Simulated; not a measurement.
# Pb3Li8, PBE: a self-consistent calculation at fixed positions

Program: an electronic-structure code (development build), plane waves with its own PAW datasets. The cell matches entry 8104021 of the Crystallography Open Database, at 1.019 times its volume per atom.

## Input

Lengths are in Å, energies in eV and positions fractional. Keys for the starting density, mixing and convergence are left out.

```yaml
crystal:
  lattice:
    - [4.787215, 0.0, 0.0]
    - [-2.393607, 4.145857, 0.0]
    - [-2.393607, 1.381952, 10.751186]
  atoms:
    - { symbol: Pb, position: [0.0, 0.0, 0.0] }
    - { symbol: Li, position: [0.2727, 0.7273, 0.8181] }
    - { symbol: Li, position: [0.7273, 0.2727, 0.1819] }
    - { symbol: Li, position: [0.3636, 0.6364, 0.0908] }
    - { symbol: Li, position: [0.6364, 0.3636, 0.9092] }
    - { symbol: Li, position: [0.0909, 0.9091, 0.2727] }
    - { symbol: Li, position: [0.9091, 0.0909, 0.7273] }
    - { symbol: Pb, position: [0.4545, 0.5455, 0.3635] }
    - { symbol: Pb, position: [0.5455, 0.4545, 0.6365] }
    - { symbol: Li, position: [0.1818, 0.8182, 0.5454] }
    - { symbol: Li, position: [0.8182, 0.1818, 0.4546] }
kpoints:
  mp_grid: { grid: [5, 5, 2], shift: [0.5, 0.5, 0.0] }
magnetization:
  spin_polarized: false
scf:
  occupations: { method: fermi_dirac }
  lower_state_search: "off"
hamiltonian:
  pseudopotentials: { kind: paw }
  xc: pbe
basis:
  ecutwfc: 420
```

## Result

- Free energy: -37360.3293 eV per cell, -3396.3936 eV per atom (its zero depends on the PAW datasets)
- Energy extrapolated to zero smearing: -37360.2900 eV per cell
- Valence electrons: 66
- k-points at the start of the run: 18
- Spin: not polarised

Electrons near each atom are the smooth valence density's integral over a sphere (radii in Å: Pb 1.40, Li 1.40). The spheres may overlap, only waves up to 11 Å⁻¹ are summed, and the values aren't ionic charges.

| Atom | Electrons |
|---|---|
| Pb 1 | 12.11 |
| Li 2 | 2.49 |
| Li 3 | 2.49 |
| Li 4 | 2.64 |
| Li 5 | 2.64 |
| Li 6 | 2.66 |
| Li 7 | 2.66 |
| Pb 8 | 12.13 |
| Pb 9 | 12.13 |
| Li 10 | 2.62 |
| Li 11 | 2.62 |

Long-wave Fourier components of the smooth valence density, as the integral over the cell of the density times exp(-iG·r), in electrons:

| h k l | d, Å | Re | Im |
|---|---|---|---|
| 0 0 1 | 10.751 | -3.18 | 0.00 |
| 0 0 2 | 5.376 | 6.34 | 0.00 |
| 0 1 0 | 4.112 | -6.93 | 0.00 |
| 1 0 0 | 4.112 | -6.93 | 0.00 |
| 1 -1 -1 | 4.112 | -6.92 | 0.00 |
| 0 1 1 | 4.015 | 20.2 | 0.00 |
| 1 0 -1 | 4.015 | 20.2 | 0.00 |
| 1 -1 0 | 4.015 | 20.2 | 0.00 |
| 0 1 -1 | 3.687 | 12.8 | 0.00 |
| 1 0 1 | 3.687 | 12.8 | 0.00 |
| 1 -1 -2 | 3.687 | 12.8 | 0.00 |
| 0 0 3 | 3.584 | 18.5 | 0.00 |
| 0 1 2 | 3.488 | 4.81 | 0.00 |
| 1 0 -2 | 3.488 | 4.81 | 0.00 |

This state isn't known to be the ground state.
